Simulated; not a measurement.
# Sn4Lu2Pd2, PBE: a self-consistent calculation at fixed positions

Program: an electronic-structure code (development build), plane waves with its own PAW datasets. The cell is a known structure type with other elements put in, then strained and with its atoms displaced. It was generated, and needn't be a real material.

## Input

Lengths are in Å, energies in eV and positions fractional. Keys for the starting density, mixing and convergence are left out.

```yaml
crystal:
  lattice:
    - [4.312066, 0.165017, -0.03446]
    - [1.949277, -5.511011, 0.062167]
    - [0.057516, 0.105767, -7.383162]
  atoms:
    - { symbol: Sn, position: [0.137915, 0.71007, 0.93857] }
    - { symbol: Sn, position: [0.833489, 0.291309, 0.456731] }
    - { symbol: Sn, position: [0.86998, 0.279986, 0.038576] }
    - { symbol: Sn, position: [0.178915, 0.713705, 0.553746] }
    - { symbol: Lu, position: [0.392215, 0.127263, 0.746304] }
    - { symbol: Lu, position: [0.600552, 0.838433, 0.252948] }
    - { symbol: Pd, position: [0.699268, 0.589213, 0.761927] }
    - { symbol: Pd, position: [0.31399, 0.385136, 0.250862] }
kpoints:
  mp_grid: { grid: [5, 3, 3], shift: [0.0, 0.0, 0.0] }
magnetization:
  spin_polarized: false
scf:
  occupations: { method: fermi_dirac }
  lower_state_search: "off"
hamiltonian:
  pseudopotentials: { kind: paw }
  xc: pbe
basis:
  ecutwfc: 420
```

## Result

- Free energy: -67511.2648 eV per cell, -8438.9081 eV per atom (its zero depends on the PAW datasets)
- Energy extrapolated to zero smearing: -67511.1959 eV per cell
- Valence electrons: 142
- k-points at the start of the run: 23
- Spin: not polarised

Electrons near each atom are the smooth valence density's integral over a sphere (radii in Å: Sn 1.40, Lu 1.40, Pd 1.40). The spheres may overlap, only waves up to 11 Å⁻¹ are summed, and the values aren't ionic charges.

| Atom | Electrons |
|---|---|
| Sn 1 | 12.43 |
| Sn 2 | 12.36 |
| Sn 3 | 12.37 |
| Sn 4 | 12.40 |
| Lu 5 | 22.81 |
| Lu 6 | 22.75 |
| Pd 7 | 17.55 |
| Pd 8 | 17.42 |

Long-wave Fourier components of the smooth valence density, as its integral over the cell times exp(-iG·r), in electrons:

| h k l | d, Å | Re | Im |
|---|---|---|---|
| 0 0 1 | 7.380 | 0.08 | 2.46 |
| 0 1 0 | 5.580 | -9.03 | 0.78 |
| 0 1 -1 | 4.511 | -2.98 | -1.37 |
| 0 1 1 | 4.393 | 1.23 | 1.73 |
| 1 0 0 | 4.119 | -18.5 | -1.06 |
| 1 1 0 | 3.917 | -18.8 | -5.97 |
| 0 0 2 | 3.690 | -33.7 | 3.16 |
| 1 0 1 | 3.634 | 11.4 | 3.68 |
| 1 0 -1 | 3.561 | -3.59 | -1.14 |
| 1 1 1 | 3.465 | 5.20 | 0.74 |
| 1 1 -1 | 3.456 | -9.82 | -1.45 |
| 0 1 -2 | 3.118 | -6.27 | -0.22 |
| 0 1 2 | 3.040 | -10.6 | -5.14 |
| 1 -1 0 | 2.924 | -10.6 | -1.22 |

This state isn't known to be the ground state.
